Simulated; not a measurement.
# LiRuF6, a composed functional: a self-consistent calculation at fixed positions

Program: an electronic-structure code (development build), plane waves with its own PAW datasets. The cell is a known structure type with other elements put in, at an estimated volume. It was generated, and needn't be a real material.

## Input

Lengths are in Å, energies in eV and positions fractional. Keys for the starting density, mixing and convergence are left out.

```yaml
crystal:
  lattice:
    - [2.50488727, 4.33859251, 0.0]
    - [-2.50488727, 4.33859251, 0.0]
    - [-2.50488727, 1.44619387, 4.49560158]
  atoms:
    - { symbol: Li, position: [0.5, 0.0, 0.5] }
    - { symbol: Ru, position: [0.0, 0.0, 0.0] }
    - { symbol: F, position: [0.238, 0.1248, 0.7609] }
    - { symbol: F, position: [0.6372, 0.4771, 0.7609] }
    - { symbol: F, position: [0.8857, 0.8763, 0.7609] }
    - { symbol: F, position: [0.762, 0.8752, 0.2391] }
    - { symbol: F, position: [0.3628, 0.5229, 0.2391] }
    - { symbol: F, position: [0.1143, 0.1237, 0.2391] }
kpoints:
  mp_grid: { grid: [4, 5, 4], shift: [0.0, 0.0, 0.0] }
magnetization:
  spin_polarized: false
scf:
  occupations: { method: tetrahedron }
  lower_state_search: "off"
hamiltonian:
  pseudopotentials: { kind: paw }
  xc: { exchange: b88, correlation: pbe }
basis:
  ecutwfc: 420
```

## Result

- Free energy: -10958.2196 eV per cell, -1369.7774 eV per atom (its zero depends on the PAW datasets)
- Valence electrons: 61
- k-points at the start of the run: 42
- Spin: not polarised

Electrons near each atom are the smooth valence density's integral over a sphere (radii in Å: Li 1.40, Ru 1.40, F 0.96). The spheres may overlap, only waves up to 11 Å⁻¹ are summed, and the values aren't ionic charges.

| Atom | Electrons |
|---|---|
| Li 1 | 3.39 |
| Ru 2 | 16.44 |
| F 3 | 6.72 |
| F 4 | 6.72 |
| F 5 | 6.72 |
| F 6 | 6.72 |
| F 7 | 6.72 |
| F 8 | 6.72 |

Long-wave Fourier components of the smooth valence density, as its integral over the cell times exp(-iG·r), in electrons:

| h k l | d, Å | Re | Im |
|---|---|---|---|
| 0 0 1 | 4.496 | 12.5 | 0.00 |
| 0 1 1 | 4.130 | 11.6 | 0.00 |
| 1 0 0 | 4.130 | 11.6 | 0.00 |
| 1 1 0 | 4.130 | 11.6 | 0.00 |
| 0 1 0 | 3.649 | 17.8 | 0.00 |
| 1 0 -1 | 3.649 | 17.8 | 0.00 |
| 1 1 1 | 3.649 | 17.8 | 0.00 |
| 0 1 2 | 2.662 | 5.92 | 0.00 |
| 1 0 1 | 2.662 | 5.92 | 0.00 |
| 1 1 -1 | 2.662 | 5.93 | 0.00 |
| 1 2 1 | 2.505 | -4.04 | 0.00 |
| 1 -1 -1 | 2.505 | -4.04 | 0.00 |
| 2 1 0 | 2.505 | -4.03 | 0.00 |
| 0 1 -1 | 2.291 | 4.34 | 0.00 |

This state isn't known to be the ground state.
